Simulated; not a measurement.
# C2K2, a composed functional: a self-consistent calculation at fixed positions

Program: an electronic-structure code (development build), plane waves with its own PAW datasets. The cell matches entry 1537188 of the Crystallography Open Database, at 1.026 times its volume per atom.

## Input

Lengths are in Å, energies in eV and positions fractional. Keys for the starting density, mixing and convergence are left out.

```yaml
crystal:
  lattice:
    - [3.766764, 2.284263, 0.0]
    - [3.766764, -2.284263, 0.0]
    - [1.067139, -2.284263, -7.646481]
  atoms:
    - { symbol: C, position: [0.25, 0.5, 0.75] }
    - { symbol: C, position: [0.75, 0.5, 0.25] }
    - { symbol: K, position: [0.0, 0.0, 0.0] }
    - { symbol: K, position: [0.5, 0.0, 0.5] }
kpoints:
  mp_grid: { grid: [5, 5, 3], shift: [0.5, 0.5, 0.5] }
magnetization:
  spin_polarized: false
scf:
  occupations: { method: fermi_dirac, width: 0.0144 }
  lower_state_search: "off"
hamiltonian:
  pseudopotentials: { kind: paw }
  xc: { exchange: { b88: 0.21, rpbe: 0.79 }, correlation: lyp }
basis:
  ecutwfc: 420
```

## Result

- Free energy: -3580.9489 eV per cell, -895.2372 eV per atom (its zero depends on the PAW datasets)
- Energy extrapolated to zero smearing: -3580.9432 eV per cell
- Valence electrons: 26
- k-points at the start of the run: 38
- Spin: not polarised

Electrons near each atom are the smooth valence density's integral over a sphere (radii in Å: C 1.06, K 1.40). The spheres may overlap, only waves up to 11 Å⁻¹ are summed, and the values aren't ionic charges.

| Atom | Electrons |
|---|---|
| C 1 | 3.06 |
| C 2 | 3.06 |
| K 3 | 7.82 |
| K 4 | 7.82 |

Long-wave Fourier components of the smooth valence density, as its integral over the cell times exp(-iG·r), in electrons:

| h k l | d, Å | Re | Im |
|---|---|---|---|
| 0 0 2 | 3.823 | 6.42 | 0.00 |
| 0 1 0 | 3.712 | 6.33 | 0.00 |
| 1 0 -1 | 3.712 | 6.33 | 0.00 |
| 1 1 1 | 3.552 | 6.18 | 0.00 |
| 0 1 2 | 3.209 | 15.5 | 0.00 |
| 1 0 1 | 3.209 | 15.5 | 0.00 |
| 1 1 -1 | 3.184 | 15.4 | 0.00 |
| 0 1 -2 | 2.326 | 10.5 | 0.00 |
| 1 0 -3 | 2.326 | 10.5 | 0.00 |
| 1 -1 -1 | 2.284 | 10.2 | 0.00 |
| 1 1 3 | 2.255 | 10.0 | 0.00 |
| 1 2 1 | 2.200 | 9.66 | 0.00 |
| 2 1 0 | 2.200 | 9.65 | 0.00 |
| 1 1 -3 | 1.981 | 3.83 | 0.00 |

This state isn't known to be the ground state.
